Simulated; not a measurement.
# S2, PBE: a self-consistent calculation at fixed positions

Program: an electronic-structure code (development build), plane waves with its own PAW datasets. The system is an isolated atom, molecule or cluster in a periodic box.

## Input

Lengths are in Å, energies in eV and positions fractional. Keys for the starting density, mixing and convergence are left out.

```yaml
crystal:
  lattice:
    - [10.093882, 0.0, 0.0]
    - [0.0, 9.835181, 0.0]
    - [0.0, 0.0, 11.192169]
  atoms:
    - { symbol: S, position: [0.535813504, 0.475158983, 0.58887954], spin: 1.0 }
    - { symbol: S, position: [0.464186496, 0.524841017, 0.41112046], spin: 1.0 }
kpoints:
  mp_grid: { grid: [1, 1, 1], shift: [0.0, 0.0, 0.0] }
magnetization:
  spin_polarized: true
scf:
  occupations: { method: fermi_dirac }
hamiltonian:
  pseudopotentials: { kind: paw }
  xc: pbe
basis:
  ecutwfc: 420
```

## Result

- Free energy: -1802.3287 eV per cell, -901.1644 eV per atom (its zero depends on the PAW datasets)
- Energy extrapolated to zero smearing: -1802.3259 eV per cell
- Valence electrons: 12
- k-points at the start of the run: 1
- Spin: collinear
- Total spin moment of the cell: about 2.0 μB

Electrons near each atom are the smooth valence density's integral over a sphere (radii in Å: S 1.32). The spheres may overlap, only waves up to 11 Å⁻¹ are summed, and the values aren't ionic charges. The spin moments are the program's own, from other spheres that don't overlap.

| Atom | Electrons | Spin moment, μB |
|---|---|---|
| S 1 | 4.97 | 0.53 |
| S 2 | 4.97 | 0.53 |

Long-wave Fourier components of the smooth valence density, as its integral over the cell times exp(-iG·r), in electrons:

| h k l | d, Å | Re | Im |
|---|---|---|---|
| 0 0 1 | 11.192 | -9.59 | 0.00 |
| 1 0 0 | 10.094 | -10.8 | 0.00 |
| 0 1 0 | 9.835 | -10.9 | 0.00 |
| 1 0 1 | 7.496 | 7.44 | 0.00 |
| 1 0 -1 | 7.496 | 9.80 | 0.00 |
| 0 1 1 | 7.388 | 9.52 | 0.00 |
| 0 1 -1 | 7.388 | 7.88 | 0.00 |
| 1 1 0 | 7.044 | 10.1 | 0.00 |
| 1 -1 0 | 7.044 | 9.45 | 0.00 |
| 1 1 1 | 5.962 | -7.77 | 0.00 |
| 1 1 -1 | 5.962 | -8.44 | 0.00 |
| 1 -1 1 | 5.962 | -5.74 | 0.00 |
| 1 -1 -1 | 5.962 | -9.36 | 0.00 |
| 0 0 2 | 5.596 | 4.19 | 0.00 |

This state isn't known to be the ground state.
